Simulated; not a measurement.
# La3Zn3Ti2Ge2Dy2, PBE: a self-consistent calculation at fixed positions

Program: an electronic-structure code (development build), plane waves with its own PAW datasets. The cell is a stack of two films. It was generated, and needn't be a real material.

## Input

Lengths are in Å, energies in eV and positions fractional. Keys for the starting density, mixing and convergence are left out.

```yaml
crystal:
  lattice:
    - [3.829397, -0.093368, 0.101452]
    - [-0.093368, 3.892664, -0.009246]
    - [0.492605, -0.044893, 18.774435]
  atoms:
    - { symbol: La, position: [0.952447, 0.82063, 0.131044] }
    - { symbol: La, position: [0.934505, 0.792488, 0.326297] }
    - { symbol: La, position: [0.945744, 0.791625, 0.506151] }
    - { symbol: Zn, position: [0.393091, 0.278609, 0.048858] }
    - { symbol: Zn, position: [0.422687, 0.255837, 0.232268] }
    - { symbol: Zn, position: [0.407638, 0.289183, 0.41418] }
    - { symbol: Ti, position: [0.793354, 0.339777, 0.778108] }
    - { symbol: Ti, position: [0.215564, 0.885819, 0.771645] }
    - { symbol: Ge, position: [0.237602, 0.414971, 0.888167] }
    - { symbol: Ge, position: [0.777069, 0.88235, 0.66327] }
    - { symbol: Dy, position: [0.269528, 0.346054, 0.62893] }
    - { symbol: Dy, position: [0.72162, 0.842777, 0.923185] }
kpoints:
  mp_grid: { grid: [5, 5, 1], shift: [0.0, 0.0, 0.5] }
magnetization:
  spin_polarized: false
scf:
  occupations: { method: fermi_dirac }
  lower_state_search: "off"
hamiltonian:
  pseudopotentials: { kind: paw }
  xc: pbe
basis:
  ecutwfc: 420
```

## Result

- Free energy: -63503.2640 eV per cell, -5291.9387 eV per atom (its zero depends on the PAW datasets)
- Energy extrapolated to zero smearing: -63502.3945 eV per cell
- Valence electrons: 161
- k-points at the start of the run: 13
- Spin: not polarised

Electrons near each atom are the smooth valence density's integral over a sphere (radii in Å: La 1.40, Zn 1.40, Ti 1.40, Ge 1.40, Dy 1.40). The spheres may overlap, only waves up to 11 Å⁻¹ are summed, and the values aren't ionic charges.

| Atom | Electrons |
|---|---|
| La 1 | 8.24 |
| La 2 | 8.26 |
| La 3 | 8.31 |
| Zn 4 | 11.16 |
| Zn 5 | 11.14 |
| Zn 6 | 11.23 |
| Ti 7 | 10.96 |
| Ti 8 | 10.96 |
| Ge 9 | 13.21 |
| Ge 10 | 13.27 |
| Dy 11 | 18.10 |
| Dy 12 | 18.06 |

Long-wave Fourier components of the smooth valence density, as its integral over the cell times exp(-iG·r), in electrons:

| h k l | d, Å | Re | Im |
|---|---|---|---|
| 0 0 1 | 18.755 | 5.05 | 29.2 |
| 0 0 2 | 9.377 | -8.70 | 3.44 |
| 0 0 3 | 6.252 | 9.08 | 9.52 |
| 0 0 4 | 4.689 | -19.7 | 15.9 |
| 0 1 0 | 3.889 | 1.43 | -11.6 |
| 1 0 0 | 3.822 | -5.41 | -10.2 |
| 0 1 -1 | 3.810 | 8.14 | 4.62 |
| 0 1 1 | 3.806 | -5.44 | 3.51 |
| 1 0 1 | 3.784 | -9.86 | 15.9 |
| 0 0 5 | 3.751 | -2.98 | -15.7 |
| 1 0 -1 | 3.707 | -1.81 | -4.60 |
| 1 0 2 | 3.606 | -11.9 | -2.27 |
| 0 1 -2 | 3.596 | 3.29 | 7.26 |
| 0 1 2 | 3.589 | -11.1 | -0.10 |

This state isn't known to be the ground state.
